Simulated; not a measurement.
# Yb2As2, PBE: a self-consistent calculation at fixed positions

Program: an electronic-structure code (development build), plane waves with its own PAW datasets. The cell is disordered. It was generated, and needn't be a real material.

## Input

Lengths are in Å, energies in eV and positions fractional. Keys for the starting density, mixing and convergence are left out.

```yaml
crystal:
  lattice:
    - [4.428078, -0.394948, -0.393625]
    - [-0.089311, 5.541729, -0.660902]
    - [-0.373496, -1.100185, 4.013692]
  atoms:
    - { symbol: Yb, position: [0.189887, 0.631759, 0.714748] }
    - { symbol: Yb, position: [0.871361, 0.091652, 0.078646] }
    - { symbol: As, position: [0.438874, 0.403016, 0.1451] }
    - { symbol: As, position: [0.445772, 0.159016, 0.530752] }
kpoints:
  mp_grid: { grid: [4, 4, 5], shift: [0.5, 0.5, 0.0] }
magnetization:
  spin_polarized: false
scf:
  occupations: { method: gaussian, width: 0.0308 }
  lower_state_search: "off"
hamiltonian:
  pseudopotentials: { kind: paw }
  xc: pbe
basis:
  ecutwfc: 420
```

## Result

- Free energy: -37303.1087 eV per cell, -9325.7772 eV per atom (its zero depends on the PAW datasets)
- Energy extrapolated to zero smearing: -37303.1082 eV per cell
- Valence electrons: 78
- k-points at the start of the run: 40
- Spin: not polarised

Electrons near each atom are the smooth valence density's integral over a sphere (radii in Å: Yb 1.40, As 1.40). The spheres may overlap, only waves up to 11 Å⁻¹ are summed, and the values aren't ionic charges.

| Atom | Electrons |
|---|---|
| Yb 1 | 22.19 |
| Yb 2 | 22.26 |
| As 3 | 14.42 |
| As 4 | 14.31 |

Long-wave Fourier components of the smooth valence density, as its integral over the cell times exp(-iG·r), in electrons:

| h k l | d, Å | Re | Im |
|---|---|---|---|
| 0 1 0 | 5.108 | -0.27 | -14.3 |
| 1 0 0 | 4.354 | -2.15 | -12.7 |
| 0 1 -1 | 3.861 | 26.1 | 4.54 |
| 0 0 1 | 3.797 | 7.98 | 2.29 |
| 1 -1 0 | 3.617 | -5.17 | 10.9 |
| 1 0 -1 | 3.196 | -6.13 | 9.06 |
| 1 1 0 | 3.075 | 21.0 | 33.7 |
| 1 1 -1 | 3.012 | 31.0 | 5.71 |
| 1 -1 1 | 2.780 | 15.5 | -3.35 |
| 0 2 -1 | 2.659 | -5.22 | 12.1 |
| 1 0 1 | 2.614 | 27.9 | 19.1 |
| 0 1 1 | 2.597 | -13.4 | -14.4 |
| 0 2 0 | 2.554 | 4.18 | -28.1 |
| 1 -1 -1 | 2.483 | 10.7 | 40.1 |

This state isn't known to be the ground state.
